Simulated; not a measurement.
# O3PbTi, PBE with spin-orbit coupling: a self-consistent calculation at fixed positions

Program: an electronic-structure code (development build), plane waves with its own PAW datasets. The cell matches entry 1521255 of the Crystallography Open Database, at 1.000 times its volume per atom.

## Input

Lengths are in Å, energies in eV and positions fractional. Keys for the starting density, mixing and convergence are left out.

```yaml
crystal:
  lattice:
    - [3.9039, 0.0, 0.0]
    - [0.0, 3.9039, 0.0]
    - [0.0, 0.0, 4.1348]
  atoms:
    - { symbol: O, position: [0.5, 0.0, 0.613] }
    - { symbol: O, position: [0.0, 0.5, 0.613] }
    - { symbol: O, position: [0.5, 0.5, 0.1339] }
    - { symbol: Pb, position: [0.0, 0.0, 0.0] }
    - { symbol: Ti, position: [0.5, 0.5, 0.5281], spin: 1, spin_axis: [0.0, 0.0, 1.0] }
kpoints:
  mp_grid: { grid: [5, 5, 4], shift: [0.0, 0.0, 0.5] }
magnetization:
  noncollinear: true
  spin_orbit: true
scf:
  occupations: { method: fermi_dirac }
hamiltonian:
  pseudopotentials: { kind: paw_fr }
  xc: pbe
basis:
  ecutwfc: 420
```

## Result

- Free energy: -16150.6379 eV per cell, -3230.1276 eV per atom (its zero depends on the PAW datasets)
- Energy extrapolated to zero smearing: -16150.6379 eV per cell
- Valence electrons: 44
- k-points at the start of the run: 14
- Spin: spinor wavefunctions, with every site's spin moment under 0.01 μB

Electrons near each atom are the smooth valence density's integral over a sphere (radii in Å: O 0.95, Pb 1.40, Ti 1.40). The spheres may overlap, only waves up to 11 Å⁻¹ are summed, and the values aren't ionic charges.

| Atom | Electrons |
|---|---|
| O 1 | 5.70 |
| O 2 | 5.70 |
| O 3 | 5.80 |
| Pb 4 | 11.85 |
| Ti 5 | 12.54 |

Long-wave Fourier components of the smooth valence density, as its integral over the cell times exp(-iG·r), in electrons:

| h k l | d, Å | Re | Im |
|---|---|---|---|
| 0 0 1 | 4.135 | -3.51 | 4.42 |
| 0 1 0 | 3.904 | -4.34 | 0.00 |
| 1 0 0 | 3.904 | -4.34 | 0.00 |
| 0 1 1 | 2.839 | 10.9 | 2.01 |
| 0 1 -1 | 2.839 | 10.9 | -2.01 |
| 1 0 1 | 2.839 | 10.9 | 2.01 |
| 1 0 -1 | 2.839 | 10.9 | -2.01 |
| 1 1 0 | 2.760 | 9.28 | 0.00 |
| 1 -1 0 | 2.760 | 9.28 | 0.00 |
| 1 1 1 | 2.296 | 7.65 | -6.46 |
| 1 1 -1 | 2.296 | 7.65 | 6.46 |
| 1 -1 1 | 2.296 | 7.65 | -6.46 |
| 1 -1 -1 | 2.296 | 7.65 | 6.46 |
| 0 0 2 | 2.067 | 9.75 | -11.2 |

This state isn't known to be the ground state.
